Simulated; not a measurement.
# Ce4As4Rh4, r2SCAN: a self-consistent calculation at fixed positions

Program: an electronic-structure code (development build), plane waves with its own PAW datasets. The cell matches entry 1521878 of the Crystallography Open Database, at 0.994 times its volume per atom.

## Input

Lengths are in Å, energies in eV and positions fractional. Keys for the starting density, mixing and convergence are left out.

```yaml
crystal:
  lattice:
    - [7.520669, 0.0, 0.0]
    - [0.0, 4.299849, 0.0]
    - [0.0, 0.0, 7.351194]
  atoms:
    - { symbol: Ce, position: [0.9982, 0.25, 0.7278] }
    - { symbol: Ce, position: [0.5018, 0.75, 0.2278] }
    - { symbol: Ce, position: [0.4982, 0.25, 0.7722] }
    - { symbol: Ce, position: [0.0018, 0.75, 0.2722] }
    - { symbol: As, position: [0.2361, 0.25, 0.0875] }
    - { symbol: As, position: [0.2639, 0.75, 0.5875] }
    - { symbol: As, position: [0.7361, 0.25, 0.4125] }
    - { symbol: As, position: [0.7639, 0.75, 0.9125] }
    - { symbol: Rh, position: [0.2788, 0.25, 0.4242] }
    - { symbol: Rh, position: [0.2212, 0.75, 0.9242] }
    - { symbol: Rh, position: [0.7788, 0.25, 0.0758] }
    - { symbol: Rh, position: [0.7212, 0.75, 0.5758] }
kpoints:
  mp_grid: { grid: [3, 4, 3], shift: [0.5, 0.0, 0.5] }
magnetization:
  spin_polarized: false
scf:
  occupations: { method: fermi_dirac, width: 0.0161 }
  lower_state_search: standard
hamiltonian:
  pseudopotentials: { kind: paw }
  xc: r2scan
basis:
  ecutwfc: 500
```

## Result

- Free energy: -71492.9803 eV per cell, -5957.7484 eV per atom (its zero depends on the PAW datasets)
- Energy extrapolated to zero smearing: -71492.9802 eV per cell
- Valence electrons: 176
- k-points at the start of the run: 12
- Spin: not polarised

Electrons near each atom are the smooth valence density's integral over a sphere (radii in Å: Ce 1.40, As 1.40, Rh 1.40). The spheres may overlap, only waves up to 11 Å⁻¹ are summed, and the values aren't ionic charges.

| Atom | Electrons |
|---|---|
| Ce 1 | 9.34 |
| Ce 2 | 9.34 |
| Ce 3 | 9.34 |
| Ce 4 | 9.34 |
| As 5 | 14.46 |
| As 6 | 14.46 |
| As 7 | 14.46 |
| As 8 | 14.46 |
| Rh 9 | 16.49 |
| Rh 10 | 16.49 |
| Rh 11 | 16.49 |
| Rh 12 | 16.49 |

Long-wave Fourier components of the smooth valence density, as its integral over the cell times exp(-iG·r), in electrons:

| h k l | d, Å | Re | Im |
|---|---|---|---|
| 1 0 1 | 5.257 | 8.42 | 0.00 |
| 1 0 -1 | 5.257 | 8.42 | 0.00 |
| 2 0 0 | 3.760 | -67.3 | 0.00 |
| 0 1 1 | 3.712 | -22.4 | 0.00 |
| 0 1 -1 | 3.712 | 22.4 | 0.00 |
| 0 0 2 | 3.676 | 26.1 | 0.00 |
| 2 0 1 | 3.348 | 3.11 | 0.00 |
| 2 0 -1 | 3.348 | -3.11 | 0.00 |
| 1 1 1 | 3.328 | 4.24 | 0.00 |
| 1 1 -1 | 3.328 | 4.24 | 0.00 |
| 1 -1 1 | 3.328 | -4.24 | 0.00 |
| 1 -1 -1 | 3.328 | -4.24 | 0.00 |
| 1 0 2 | 3.302 | -0.80 | 0.00 |
| 1 0 -2 | 3.302 | 0.80 | 0.00 |

This state isn't known to be the ground state.
